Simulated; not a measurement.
# Mg4In4, PBE: a self-consistent calculation at fixed positions

Program: an electronic-structure code (development build), plane waves with its own PAW datasets. The cell is strained, with displaced atoms. It was generated, and needn't be a real material.

## Input

Lengths are in Å, energies in eV and positions fractional. Keys for the starting density, mixing and convergence are left out.

```yaml
crystal:
  lattice:
    - [4.707256, -0.005553, 0.009252]
    - [0.00332, 4.663978, 4.532462]
    - [0.014425, -4.561305, 4.425394]
  atoms:
    - { symbol: Mg, position: [0.016541, 0.503806, 0.994332] }
    - { symbol: Mg, position: [0.950681, 0.984841, 0.517308] }
    - { symbol: Mg, position: [0.484965, 0.20754, 0.246556] }
    - { symbol: Mg, position: [0.511145, 0.752664, 0.726868] }
    - { symbol: In, position: [0.014461, 0.004783, 0.957229] }
    - { symbol: In, position: [0.993542, 0.502716, 0.501067] }
    - { symbol: In, position: [0.524688, 0.775853, 0.249101] }
    - { symbol: In, position: [0.543404, 0.27663, 0.755276] }
kpoints:
  mp_grid: { grid: [4, 3, 3], shift: [0.0, 0.5, 0.0] }
magnetization:
  spin_polarized: false
scf:
  occupations: { method: fermi_dirac }
  lower_state_search: "off"
hamiltonian:
  pseudopotentials: { kind: paw }
  xc: pbe
basis:
  ecutwfc: 420
```

## Result

- Free energy: -30086.7809 eV per cell, -3760.8476 eV per atom (its zero depends on the PAW datasets)
- Energy extrapolated to zero smearing: -30086.7112 eV per cell
- Valence electrons: 92
- k-points at the start of the run: 19
- Spin: not polarised

Electrons near each atom are the smooth valence density's integral over a sphere (radii in Å: Mg 1.40, In 1.40). The spheres may overlap, only waves up to 11 Å⁻¹ are summed, and the values aren't ionic charges.

| Atom | Electrons |
|---|---|
| Mg 1 | 8.79 |
| Mg 2 | 8.89 |
| Mg 3 | 8.81 |
| Mg 4 | 8.85 |
| In 5 | 11.46 |
| In 6 | 11.43 |
| In 7 | 11.45 |
| In 8 | 11.47 |

Long-wave Fourier components of the smooth valence density, as the integral over the cell of the density times exp(-iG·r), in electrons:

| h k l | d, Å | Re | Im |
|---|---|---|---|
| 0 1 0 | 6.501 | 2.45 | 1.27 |
| 0 0 1 | 6.353 | -1.04 | 4.28 |
| 1 0 0 | 4.707 | 0.05 | 5.29 |
| 0 1 -1 | 4.612 | -0.39 | -0.56 |
| 0 1 1 | 4.478 | 6.53 | -4.82 |
| 1 1 0 | 3.815 | -3.05 | 1.89 |
| 1 -1 0 | 3.811 | -2.09 | 1.39 |
| 1 0 1 | 3.790 | -1.69 | -0.51 |
| 1 0 -1 | 3.774 | 2.95 | -8.16 |
| 1 -1 1 | 3.298 | 3.26 | 1.07 |
| 1 1 -1 | 3.290 | 3.31 | -11.9 |
| 1 1 1 | 3.251 | 1.00 | 9.18 |
| 0 2 0 | 3.250 | 1.77 | 2.04 |
| 1 -1 -1 | 3.238 | -0.29 | -5.91 |

This state isn't known to be the ground state.
